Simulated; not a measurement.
# RbF3Co, a composed functional: a self-consistent calculation at fixed positions

Program: an electronic-structure code (development build), plane waves with its own PAW datasets. The cell is a known structure type with other elements put in, at an estimated volume. It was generated, and needn't be a real material.

## Input

Lengths are in Å, energies in eV and positions fractional. Keys for the starting density, mixing and convergence are left out.

```yaml
crystal:
  lattice:
    - [4.18595726, 0.0, 0.0]
    - [0.0, 4.18595726, 0.0]
    - [0.0, 0.0, 4.18595726]
  atoms:
    - { symbol: Rb, position: [0.0, 0.0, 0.0], spin: 0.0 }
    - { symbol: F, position: [0.0, 0.5, 0.5], spin: 0.0 }
    - { symbol: F, position: [0.5, 0.0, 0.5], spin: 0.0 }
    - { symbol: F, position: [0.5, 0.5, 0.0], spin: 0.0 }
    - { symbol: Co, position: [0.5, 0.5, 0.5], spin: 3.0 }
kpoints:
  mp_grid: { grid: [4, 4, 4], shift: [0, 0, 0] }
magnetization:
  spin_polarized: true
scf:
  occupations: { method: fermi_dirac }
hamiltonian:
  pseudopotentials: { kind: paw }
  xc:
    exchange: pbe
    correlation: pbe
    exx: { coeff: 0.278, omega: 0.195 }
basis:
  ecutwfc: 420
```

## Result

- Free energy: -10823.4663 eV per cell, -2164.6933 eV per atom (its zero depends on the PAW datasets)
- Energy extrapolated to zero smearing: -10823.4663 eV per cell
- Valence electrons: 47
- k-points at the start of the run: 10
- Spin: collinear
- Total spin moment of the cell: about 3.0 μB

Electrons near each atom are the smooth valence density's integral over a sphere (radii in Å: Rb 1.40, F 0.96, Co 1.39). The spheres may overlap, only waves up to 11 Å⁻¹ are summed, and the values aren't ionic charges. The spin moments are the program's own, from other spheres that don't overlap.

| Atom | Electrons | Spin moment, μB |
|---|---|---|
| Rb 1 | 7.43 | 0.00 |
| F 2 | 6.76 | 0.05 |
| F 3 | 6.76 | 0.05 |
| F 4 | 6.76 | 0.05 |
| Co 5 | 16.11 | 2.70 |

Long-wave Fourier components of the smooth valence density, as its integral over the cell times exp(-iG·r), in electrons:

| h k l | d, Å | Re | Im |
|---|---|---|---|
| 0 0 1 | 4.186 | -14.5 | 0.00 |
| 0 1 0 | 4.186 | -14.5 | 0.00 |
| 1 0 0 | 4.186 | -14.5 | 0.00 |
| 0 1 1 | 2.960 | 10.9 | 0.00 |
| 0 1 -1 | 2.960 | 10.9 | 0.00 |
| 1 0 1 | 2.960 | 10.9 | 0.00 |
| 1 0 -1 | 2.960 | 10.9 | 0.00 |
| 1 1 0 | 2.960 | 10.9 | 0.00 |
| 1 -1 0 | 2.960 | 10.9 | 0.00 |
| 1 1 1 | 2.417 | 6.34 | 0.00 |
| 1 1 -1 | 2.417 | 6.34 | 0.00 |
| 1 -1 1 | 2.417 | 6.34 | 0.00 |
| 1 -1 -1 | 2.417 | 6.31 | 0.00 |
| 0 0 2 | 2.093 | 24.7 | 0.00 |

This state isn't known to be the ground state.
